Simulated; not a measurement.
# S8Y4K2Cu2, PBE: a self-consistent calculation at fixed positions

Program: an electronic-structure code (development build), plane waves with its own PAW datasets. The cell is a slab in vacuum. It was generated, and needn't be a real material.

## Input

Lengths are in Å, energies in eV and positions fractional. Keys for the starting density, mixing and convergence are left out.

```yaml
crystal:
  lattice:
    - [6.97958, 0.0, 0.0]
    - [-0.680456, 13.513426, 0.0]
    - [0.0, 0.0, 15.147103]
  atoms:
    - { symbol: S, position: [0.542812, 0.363468, 0.129465] }
    - { symbol: S, position: [0.568277, 0.901956, 0.012336] }
    - { symbol: S, position: [0.533311, 0.633102, 0.015981] }
    - { symbol: S, position: [0.561507, 0.095618, 0.131693] }
    - { symbol: "Y", position: [0.423381, 0.943157, 0.176516] }
    - { symbol: "Y", position: [0.876502, 0.440434, 0.23944] }
    - { symbol: "Y", position: [0.848274, 0.060067, 0.224712] }
    - { symbol: "Y", position: [0.376774, 0.582774, 0.163926] }
    - { symbol: S, position: [0.070736, 0.990249, 0.074721] }
    - { symbol: S, position: [0.072136, 0.493858, 0.078321] }
    - { symbol: K, position: [0.864587, 0.759218, 0.111485] }
    - { symbol: K, position: [0.272019, 0.235969, 0.053425] }
    - { symbol: S, position: [0.231928, 0.750178, 0.186872] }
    - { symbol: S, position: [0.028803, 0.27203, 0.225403] }
    - { symbol: Cu, position: [0.360785, 0.726603, 0.047978], spin: 1.0 }
    - { symbol: Cu, position: [0.738561, 0.233715, 0.133637], spin: 1.0 }
kpoints:
  mp_grid: { grid: [3, 2, 1], shift: [0.5, 0.5, 0.0] }
magnetization:
  spin_polarized: true
scf:
  occupations: { method: fermi_dirac }
hamiltonian:
  pseudopotentials: { kind: paw }
  xc: pbe
basis:
  ecutwfc: 420
```

## Result

- Free energy: -38945.7645 eV per cell, -2434.1103 eV per atom (its zero depends on the PAW datasets)
- Energy extrapolated to zero smearing: -38945.6714 eV per cell
- Valence electrons: 148
- k-points at the start of the run: 3
- Spin: collinear
- Total spin moment of the cell: about 0.1 μB

Electrons near each atom are the smooth valence density's integral over a sphere (radii in Å: S 1.32, Y 1.40, K 1.40, Cu 1.40). The spheres may overlap, only waves up to 11 Å⁻¹ are summed, and the values aren't ionic charges. The spin moments are the program's own, from other spheres that don't overlap.

| Atom | Electrons | Spin moment, μB |
|---|---|---|
| S 1 | 5.23 | -0.02 |
| S 2 | 5.04 | -0.34 |
| S 3 | 5.75 | -0.06 |
| S 4 | 5.57 | -0.02 |
| Y 5 | 8.94 | 0.04 |
| Y 6 | 8.76 | 0.02 |
| Y 7 | 8.82 | 0.09 |
| Y 8 | 8.97 | -0.01 |
| S 9 | 5.09 | 0.00 |
| S 10 | 5.14 | 0.00 |
| K 11 | 7.86 | 0.00 |
| K 12 | 7.85 | 0.00 |
| S 13 | 5.40 | 0.00 |
| S 14 | 5.26 | 0.00 |
| Cu 15 | 19.08 | -0.10 |
| Cu 16 | 18.61 | -0.02 |

Long-wave Fourier components of the smooth valence density, as its integral over the cell times exp(-iG·r), in electrons:

| h k l | d, Å | Re | Im |
|---|---|---|---|
| 0 0 1 | 15.147 | 91.5 | -93.3 |
| 0 1 0 | 13.513 | 2.23 | 1.38 |
| 0 1 1 | 10.084 | -9.15 | 9.01 |
| 0 1 -1 | 10.084 | 12.3 | 12.8 |
| 0 0 2 | 7.574 | -0.52 | -88.5 |
| 1 0 0 | 6.971 | -16.3 | 1.24 |
| 0 2 0 | 6.757 | -22.8 | -8.41 |
| 0 1 2 | 6.607 | -4.78 | 20.0 |
| 0 1 -2 | 6.607 | 1.95 | 25.7 |
| 1 0 1 | 6.332 | -11.9 | -7.07 |
| 1 0 -1 | 6.332 | -30.6 | -8.59 |
| 1 -1 0 | 6.326 | -34.7 | 26.2 |
| 0 2 1 | 6.171 | -28.2 | -1.35 |
| 0 2 -1 | 6.171 | -21.5 | -15.8 |

This state isn't known to be the ground state.
